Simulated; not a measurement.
# Na2Ge4In2K3Rb, r2SCAN: a self-consistent calculation at fixed positions

Program: an electronic-structure code (development build), plane waves with its own PAW datasets. The cell is a crystal's, with a point defect. It was generated, and needn't be a real material.

## Input

Lengths are in Å, energies in eV and positions fractional. Keys for the starting density, mixing and convergence are left out.

```yaml
crystal:
  lattice:
    - [-0.033447, -0.125793, 6.686873]
    - [7.072445, -0.00198, -0.033388]
    - [3.55071, 7.950799, -3.501894]
  atoms:
    - { symbol: Na, position: [0.273287, 0.981965, 0.026205] }
    - { symbol: Na, position: [0.766828, 0.983966, 0.014781] }
    - { symbol: Ge, position: [0.602897, 0.628507, 0.211442] }
    - { symbol: Ge, position: [0.418958, 0.354226, 0.808644] }
    - { symbol: Ge, position: [0.86018, 0.842226, 0.76793] }
    - { symbol: Ge, position: [0.08903, 0.220011, 0.188915] }
    - { symbol: In, position: [0.75564, 0.483281, 0.016336] }
    - { symbol: In, position: [0.242785, 0.535506, 0.988218] }
    - { symbol: K, position: [0.795008, 0.430069, 0.635353] }
    - { symbol: Rb, position: [0.192229, 0.553075, 0.361562] }
    - { symbol: K, position: [0.661641, 0.077999, 0.351784] }
    - { symbol: K, position: [0.325557, 0.937298, 0.625764] }
kpoints:
  mp_grid: { grid: [3, 3, 3], shift: [0.0, 0.0, 0.5] }
magnetization:
  spin_polarized: false
scf:
  occupations: { method: fermi_dirac }
  lower_state_search: "off"
hamiltonian:
  pseudopotentials: { kind: paw }
  xc: r2scan
basis:
  ecutwfc: 500
```

## Result

- Free energy: -39318.7176 eV per cell, -3276.5598 eV per atom (its zero depends on the PAW datasets)
- Energy extrapolated to zero smearing: -39318.5974 eV per cell
- Valence electrons: 136
- k-points at the start of the run: 14
- Spin: not polarised

Electrons near each atom are the smooth valence density's integral over a sphere (radii in Å: Na 1.40, Ge 1.40, In 1.40, K 1.40, Rb 1.40). The spheres may overlap, only waves up to 11 Å⁻¹ are summed, and the values aren't ionic charges.

| Atom | Electrons |
|---|---|
| Na 1 | 8.31 |
| Na 2 | 8.32 |
| Ge 3 | 12.80 |
| Ge 4 | 12.72 |
| Ge 5 | 12.71 |
| Ge 6 | 12.91 |
| In 7 | 11.53 |
| In 8 | 11.42 |
| K 9 | 7.83 |
| Rb 10 | 7.48 |
| K 11 | 7.85 |
| K 12 | 7.84 |

Long-wave Fourier components of the smooth valence density, as its integral over the cell times exp(-iG·r), in electrons:

| h k l | d, Å | Re | Im |
|---|---|---|---|
| 0 0 1 | 7.885 | 34.0 | -2.78 |
| 0 1 0 | 6.455 | -13.3 | -1.20 |
| 0 1 1 | 6.451 | -13.9 | 2.81 |
| 1 0 -1 | 6.236 | 2.90 | 0.64 |
| 1 0 0 | 6.074 | -4.54 | 4.81 |
| 1 -1 -1 | 4.881 | -7.47 | -0.74 |
| 1 1 0 | 4.834 | -2.60 | -0.35 |
| 0 1 -1 | 4.221 | -2.83 | -4.39 |
| 0 1 2 | 4.217 | 1.04 | -2.73 |
| 1 0 -2 | 4.208 | -1.37 | 0.03 |
| 1 -1 -2 | 4.200 | -25.2 | -3.11 |
| 1 1 -1 | 4.172 | 26.9 | -2.04 |
| 1 -1 0 | 4.102 | 18.3 | 2.98 |
| 1 1 1 | 4.072 | -24.4 | 1.35 |

This state isn't known to be the ground state.
